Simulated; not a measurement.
# Ga7Cu2, PBE: a self-consistent calculation at fixed positions

Program: an electronic-structure code (development build), plane waves with its own PAW datasets. The system is an isolated atom, molecule or cluster in a periodic box.

## Input

Lengths are in Å, energies in eV and positions fractional. Keys for the starting density, mixing and convergence are left out.

```yaml
crystal:
  lattice:
    - [13.689007, 0.0, 0.0]
    - [0.0, 13.689007, 0.0]
    - [0.0, 0.0, 13.689007]
  atoms:
    - { symbol: Ga, position: [0.343614384, 0.343614384, 0.5] }
    - { symbol: Ga, position: [0.343614384, 0.5, 0.379956575] }
    - { symbol: Cu, position: [0.5, 0.343614384, 0.593263188], spin: 1 }
    - { symbol: Ga, position: [0.5, 0.5, 0.5] }
    - { symbol: Ga, position: [0.656385616, 0.343614384, 0.5] }
    - { symbol: Ga, position: [0.656385616, 0.5, 0.379956575] }
    - { symbol: Ga, position: [0.343614384, 0.656385616, 0.5] }
    - { symbol: Cu, position: [0.5, 0.656385616, 0.593263188], spin: 1 }
    - { symbol: Ga, position: [0.656385616, 0.656385616, 0.5] }
kpoints:
  mp_grid: { grid: [1, 1, 1], shift: [0.0, 0.0, 0.0] }
magnetization:
  spin_polarized: true
scf:
  occupations: { method: fermi_dirac }
hamiltonian:
  pseudopotentials: { kind: paw }
  xc: pbe
basis:
  ecutwfc: 420
```

## Result

- Free energy: -39722.7604 eV per cell, -4413.6400 eV per atom (its zero depends on the PAW datasets)
- Energy extrapolated to zero smearing: -39722.5741 eV per cell
- Valence electrons: 129
- k-points at the start of the run: 1
- Spin: collinear, with every site's spin moment under 0.01 μB

Electrons near each atom are the smooth valence density's integral over a sphere (radii in Å: Ga 1.40, Cu 1.40). The spheres may overlap, only waves up to 11 Å⁻¹ are summed, and the values aren't ionic charges.

| Atom | Electrons |
|---|---|
| Ga 1 | 11.68 |
| Ga 2 | 11.74 |
| Cu 3 | 18.32 |
| Ga 4 | 12.01 |
| Ga 5 | 11.68 |
| Ga 6 | 11.74 |
| Ga 7 | 11.68 |
| Cu 8 | 18.32 |
| Ga 9 | 11.68 |

Long-wave Fourier components of the smooth valence density, as its integral over the cell times exp(-iG·r), in electrons:

| h k l | d, Å | Re | Im |
|---|---|---|---|
| 0 0 1 | 13.689 | -113 | 3.26 |
| 0 1 0 | 13.689 | -87.1 | 0.00 |
| 1 0 0 | 13.689 | -92.4 | 0.00 |
| 0 1 1 | 9.680 | 75.1 | 5.74 |
| 0 1 -1 | 9.680 | 75.1 | -5.74 |
| 1 0 1 | 9.680 | 80.8 | -11.0 |
| 1 0 -1 | 9.680 | 80.8 | 11.0 |
| 1 1 0 | 9.680 | 62.0 | 0.00 |
| 1 -1 0 | 9.680 | 62.0 | 0.00 |
| 1 1 1 | 7.903 | -53.8 | 1.94 |
| 1 1 -1 | 7.903 | -53.8 | -1.94 |
| 1 -1 1 | 7.903 | -53.8 | 1.94 |
| 1 -1 -1 | 7.903 | -53.8 | -1.94 |
| 0 0 2 | 6.845 | 74.9 | -9.23 |

This state isn't known to be the ground state.
